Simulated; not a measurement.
# Sc3GeC4, r2SCAN: a self-consistent calculation at fixed positions

Program: an electronic-structure code (development build), plane waves with its own PAW datasets. The cell is a crystal's, with a point defect. It was generated, and needn't be a real material.

## Input

Lengths are in Å, energies in eV and positions fractional. Keys for the starting density, mixing and convergence are left out.

```yaml
crystal:
  lattice:
    - [0.003655, 4.679506, 0.043396]
    - [3.466918, 0.002696, 0.061768]
    - [1.619764, 2.28124, -6.279606]
  atoms:
    - { symbol: Sc, position: [0.498196, 0.007298, 0.017525] }
    - { symbol: Sc, position: [0.215164, 0.161815, 0.62008] }
    - { symbol: Sc, position: [0.81289, 0.749993, 0.401163] }
    - { symbol: Ge, position: [0.998439, 0.488832, 0.01264] }
    - { symbol: C, position: [0.502806, 0.400778, 0.22454] }
    - { symbol: C, position: [0.212535, 0.353013, 0.2623] }
    - { symbol: C, position: [0.483884, 0.59062, 0.759224] }
    - { symbol: C, position: [0.787039, 0.614832, 0.739139] }
kpoints:
  mp_grid: { grid: [4, 5, 3], shift: [0.5, 0.0, 0.5] }
magnetization:
  spin_polarized: false
scf:
  occupations: { method: fermi_dirac, width: 0.0212 }
  lower_state_search: "off"
hamiltonian:
  pseudopotentials: { kind: paw }
  xc: r2scan
basis:
  ecutwfc: 500
```

## Result

- Free energy: -11732.0732 eV per cell, -1466.5092 eV per atom (its zero depends on the PAW datasets)
- Energy extrapolated to zero smearing: -11732.0706 eV per cell
- Valence electrons: 63
- k-points at the start of the run: 30
- Spin: not polarised

Electrons near each atom are the smooth valence density's integral over a sphere (radii in Å: Sc 1.40, Ge 1.40, C 1.06). The spheres may overlap, only waves up to 11 Å⁻¹ are summed, and the values aren't ionic charges.

| Atom | Electrons |
|---|---|
| Sc 1 | 9.87 |
| Sc 2 | 9.56 |
| Sc 3 | 9.68 |
| Ge 4 | 13.10 |
| C 5 | 4.37 |
| C 6 | 4.34 |
| C 7 | 4.17 |
| C 8 | 4.12 |

Long-wave Fourier components of the smooth valence density, as its integral over the cell times exp(-iG·r), in electrons:

| h k l | d, Å | Re | Im |
|---|---|---|---|
| 0 0 1 | 6.328 | 7.71 | -1.01 |
| 1 0 0 | 4.415 | 3.47 | -0.65 |
| 1 0 1 | 4.362 | 2.82 | -0.93 |
| 0 1 0 | 3.373 | -7.60 | -0.49 |
| 0 1 1 | 3.312 | -4.84 | -0.43 |
| 0 0 2 | 3.164 | 8.95 | -3.87 |
| 1 0 -1 | 3.163 | -3.89 | 0.31 |
| 1 0 2 | 3.104 | -3.25 | 3.18 |
| 1 1 1 | 2.786 | 1.60 | 2.86 |
| 1 -1 0 | 2.783 | 1.87 | -4.24 |
| 0 1 -1 | 2.726 | -6.71 | -3.97 |
| 0 1 2 | 2.632 | -7.30 | -1.47 |
| 1 1 0 | 2.588 | -23.4 | -2.33 |
| 1 -1 1 | 2.565 | -21.1 | 4.59 |

This state isn't known to be the ground state.
